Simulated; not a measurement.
# O4CaSnLi2, PBE0: a self-consistent calculation at fixed positions

Program: an electronic-structure code (development build), plane waves with its own PAW datasets. The cell is a known structure type with other elements put in, then strained and with its atoms displaced. It was generated, and needn't be a real material.

## Input

Lengths are in Å, energies in eV and positions fractional. Keys for the starting density, mixing and convergence are left out.

```yaml
crystal:
  lattice:
    - [-2.692414, 2.579104, 3.315474]
    - [2.787478, -2.616559, 3.418775]
    - [2.662279, 2.586423, -3.344671]
  atoms:
    - { symbol: O, position: [0.378313, 0.373314, 0.408241] }
    - { symbol: O, position: [0.66095, 0.092757, 0.039365] }
    - { symbol: O, position: [0.991789, 0.941224, 0.625975] }
    - { symbol: O, position: [0.036531, 0.674442, 0.009732] }
    - { symbol: Ca, position: [0.52735, 0.49081, 0.972289] }
    - { symbol: Sn, position: [0.995633, 0.982373, 0.960527] }
    - { symbol: Li, position: [0.767661, 0.244685, 0.500406] }
    - { symbol: Li, position: [0.194161, 0.743695, 0.479981] }
kpoints:
  mp_grid: { grid: [3, 3, 3], shift: [0, 0, 0] }
magnetization:
  spin_polarized: false
scf:
  occupations: { method: fermi_dirac, width: 0.0291 }
hamiltonian:
  pseudopotentials: { kind: paw }
  xc: pbe0
basis:
  ecutwfc: 420
```

## Result

The hybrid ran on the mesh above. Its free energy and density were then corrected to a 5×4×5 mesh, by adding the change that a PBE run showed between the two meshes.

- Free energy: -10526.4483 eV per cell, -1315.8060 eV per atom (its zero depends on the PAW datasets)
- Valence electrons: 54
- k-points at the start of the run: 14
- Spin: not polarised

Electrons near each atom are the smooth valence density's integral over a sphere (radii in Å: O 0.95, Ca 1.40, Sn 1.40, Li 1.40). The spheres may overlap, only waves up to 11 Å⁻¹ are summed, and the values aren't ionic charges.

| Atom | Electrons |
|---|---|
| O 1 | 5.72 |
| O 2 | 5.74 |
| O 3 | 6.13 |
| O 4 | 5.93 |
| Ca 5 | 8.45 |
| Sn 6 | 14.54 |
| Li 7 | 3.47 |
| Li 8 | 4.00 |

Long-wave Fourier components of the smooth valence density, as its integral over the cell times exp(-iG·r), in electrons:

| h k l | d, Å | Re | Im |
|---|---|---|---|
| 0 1 0 | 4.293 | 6.27 | 0.60 |
| 1 0 -1 | 4.179 | 5.60 | 0.03 |
| 0 1 -1 | 4.120 | 8.14 | -1.45 |
| 1 0 0 | 4.076 | 7.89 | 1.46 |
| 1 -1 0 | 3.769 | 13.9 | -6.26 |
| 0 0 1 | 3.728 | 13.6 | 2.39 |
| 1 1 -1 | 3.366 | 3.56 | -2.29 |
| 1 -1 -1 | 2.724 | 1.02 | -6.57 |
| 1 -1 1 | 2.583 | 3.80 | 2.59 |
| 0 2 -1 | 2.545 | 13.3 | -14.7 |
| 1 1 0 | 2.512 | 17.8 | 14.5 |
| 1 1 -2 | 2.485 | 12.7 | 8.14 |
| 2 0 -1 | 2.478 | 12.0 | -14.9 |
| 1 -2 0 | 2.300 | -3.30 | 3.16 |

This state isn't known to be the ground state.
